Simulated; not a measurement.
# Pb4Fe3O8Cl, PBE: a self-consistent calculation at fixed positions

Program: an electronic-structure code (development build), plane waves with its own PAW datasets. The cell matches entry 9009448 of the Crystallography Open Database, at 0.977 times its volume per atom.

## Input

Lengths are in Å, energies in eV and positions fractional. Keys for the starting density, mixing and convergence are left out.

```yaml
crystal:
  lattice:
    - [3.889327, 0.0, 0.0]
    - [0.0, 3.889327, 0.0]
    - [0.0, 0.0, 15.190204]
  atoms:
    - { symbol: Pb, position: [0.0, 0.0, 0.0] }
    - { symbol: Pb, position: [0.0, 0.0, 0.237] }
    - { symbol: Pb, position: [0.0, 0.0, 0.501] }
    - { symbol: Pb, position: [0.0, 0.0, 0.745] }
    - { symbol: Fe, position: [0.5, 0.5, 0.363] }
    - { symbol: Fe, position: [0.5, 0.5, 0.619] }
    - { symbol: Fe, position: [0.5, 0.5, 0.87] }
    - { symbol: O, position: [0.5, 0.0, 0.339] }
    - { symbol: O, position: [0.0, 0.5, 0.339] }
    - { symbol: O, position: [0.5, 0.5, 0.478] }
    - { symbol: O, position: [0.5, 0.0, 0.607] }
    - { symbol: O, position: [0.0, 0.5, 0.607] }
    - { symbol: O, position: [0.5, 0.5, 0.747] }
    - { symbol: O, position: [0.5, 0.0, 0.915] }
    - { symbol: O, position: [0.0, 0.5, 0.915] }
    - { symbol: Cl, position: [0.5, 0.5, 0.121] }
kpoints:
  mp_grid: { grid: [5, 5, 2], shift: [0.5, 0.5, 0.0] }
magnetization:
  spin_polarized: false
scf:
  occupations: { method: fermi_dirac }
  lower_state_search: "off"
hamiltonian:
  pseudopotentials: { kind: paw }
  xc: pbe
basis:
  ecutwfc: 420
```

## Result

- Free energy: -66681.2159 eV per cell, -4167.5760 eV per atom (its zero depends on the PAW datasets)
- Energy extrapolated to zero smearing: -66680.9210 eV per cell
- Valence electrons: 159
- k-points at the start of the run: 12
- Spin: not polarised

Electrons near each atom are the smooth valence density's integral over a sphere (radii in Å: Pb 1.40, Fe 1.40, O 0.95, Cl 1.28). The spheres may overlap, only waves up to 11 Å⁻¹ are summed, and the values aren't ionic charges.

| Atom | Electrons |
|---|---|
| Pb 1 | 11.97 |
| Pb 2 | 11.84 |
| Pb 3 | 11.82 |
| Pb 4 | 11.73 |
| Fe 5 | 16.54 |
| Fe 6 | 16.41 |
| Fe 7 | 15.98 |
| O 8 | 5.61 |
| O 9 | 5.61 |
| O 10 | 5.63 |
| O 11 | 5.64 |
| O 12 | 5.64 |
| O 13 | 5.62 |
| O 14 | 5.61 |
| O 15 | 5.61 |
| Cl 16 | 6.19 |

Long-wave Fourier components of the smooth valence density, as the integral over the cell of the density times exp(-iG·r), in electrons:

| h k l | d, Å | Re | Im |
|---|---|---|---|
| 0 0 1 | 15.190 | -16.8 | 14.1 |
| 0 0 2 | 7.595 | 1.45 | 16.1 |
| 0 0 3 | 5.063 | 15.0 | 20.0 |
| 0 1 0 | 3.889 | -16.0 | 0.00 |
| 1 0 0 | 3.889 | -16.0 | 0.00 |
| 0 0 4 | 3.798 | -17.4 | -4.67 |
| 0 1 1 | 3.768 | 11.0 | -9.43 |
| 0 1 -1 | 3.768 | 11.0 | 9.43 |
| 1 0 1 | 3.768 | 11.0 | -9.43 |
| 1 0 -1 | 3.768 | 11.0 | 9.43 |
| 0 1 2 | 3.462 | 1.85 | -11.0 |
| 0 1 -2 | 3.462 | 1.85 | 11.0 |
| 1 0 2 | 3.462 | 1.85 | -11.0 |
| 1 0 -2 | 3.462 | 1.85 | 11.0 |

This state isn't known to be the ground state. Spin polarisation was switched off, and a magnetic state may lie much lower.
